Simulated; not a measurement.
# H2Cu4Ge2S8, a composed functional: a self-consistent calculation at fixed positions

Program: an electronic-structure code (development build), plane waves with its own PAW datasets. The cell is a known structure type with other elements put in, then strained and with its atoms displaced. It was generated, and needn't be a real material.

## Input

Lengths are in Å, energies in eV and positions fractional. Keys for the starting density, mixing and convergence are left out.

```yaml
crystal:
  lattice:
    - [7.229741, 0.10673, -0.037455]
    - [0.091038, 6.113443, 0.044963]
    - [-0.030526, 0.042961, 5.893629]
  atoms:
    - { symbol: H, position: [0.039215, 0.584169, 0.488382] }
    - { symbol: H, position: [0.497531, 0.335376, 0.975357] }
    - { symbol: Cu, position: [0.232588, 0.177728, 0.460376] }
    - { symbol: Cu, position: [0.23784, 0.839154, 0.979057] }
    - { symbol: Cu, position: [0.745208, 0.194385, 0.508033] }
    - { symbol: Cu, position: [0.751641, 0.830363, 0.996788] }
    - { symbol: Ge, position: [0.970756, 0.291544, 0.998039] }
    - { symbol: Ge, position: [0.480613, 0.665595, 0.54512] }
    - { symbol: S, position: [0.262744, 0.160629, 0.124444] }
    - { symbol: S, position: [0.244133, 0.82249, 0.580885] }
    - { symbol: S, position: [0.770603, 0.127895, 0.124272] }
    - { symbol: S, position: [0.695258, 0.831539, 0.655006] }
    - { symbol: S, position: [0.973314, 0.309442, 0.659529] }
    - { symbol: S, position: [0.50522, 0.704685, 0.159641] }
    - { symbol: S, position: [0.029549, 0.632648, 0.107564] }
    - { symbol: S, position: [0.522073, 0.35867, 0.584322] }
kpoints:
  mp_grid: { grid: [3, 3, 3], shift: [0.5, 0.5, 0.5] }
magnetization:
  spin_polarized: false
scf:
  occupations: { method: fermi_dirac }
  lower_state_search: "off"
hamiltonian:
  pseudopotentials: { kind: paw }
  xc: { exchange: r2scan, correlation: pbe }
basis:
  ecutwfc: 500
```

## Result

- Free energy: -42402.2349 eV per cell, -2650.1397 eV per atom (its zero depends on the PAW datasets)
- Energy extrapolated to zero smearing: -42402.1062 eV per cell
- Valence electrons: 154
- k-points at the start of the run: 14
- Spin: not polarised

Electrons near each atom are the smooth valence density's integral over a sphere (radii in Å: H 0.66, Cu 1.40, Ge 1.40, S 1.32). The spheres may overlap, only waves up to 11 Å⁻¹ are summed, and the values aren't ionic charges.

| Atom | Electrons |
|---|---|
| H 1 | 0.41 |
| H 2 | 0.39 |
| Cu 3 | 18.96 |
| Cu 4 | 18.97 |
| Cu 5 | 19.46 |
| Cu 6 | 19.43 |
| Ge 7 | 13.99 |
| Ge 8 | 14.52 |
| S 9 | 5.66 |
| S 10 | 5.75 |
| S 11 | 6.01 |
| S 12 | 5.87 |
| S 13 | 5.89 |
| S 14 | 5.45 |
| S 15 | 5.49 |
| S 16 | 6.10 |

Long-wave Fourier components of the smooth valence density, as its integral over the cell times exp(-iG·r), in electrons:

| h k l | d, Å | Re | Im |
|---|---|---|---|
| 1 0 0 | 7.227 | 1.34 | 1.22 |
| 0 1 0 | 6.111 | 22.0 | -2.55 |
| 0 0 1 | 5.893 | 0.40 | 1.84 |
| 1 1 0 | 4.736 | 8.04 | -24.1 |
| 1 -1 0 | 4.599 | -1.76 | 21.1 |
| 1 0 -1 | 4.591 | 29.4 | 5.65 |
| 1 0 1 | 4.543 | 18.7 | 0.75 |
| 0 1 1 | 4.274 | 1.21 | 33.5 |
| 0 1 -1 | 4.211 | 14.5 | 38.7 |
| 1 1 1 | 3.700 | -9.53 | 9.37 |
| 1 1 -1 | 3.684 | -13.6 | -5.30 |
| 1 -1 -1 | 3.658 | -2.42 | 4.30 |
| 2 0 0 | 3.614 | -40.4 | -2.64 |
| 1 -1 1 | 3.595 | -9.72 | -4.61 |

This state isn't known to be the ground state.
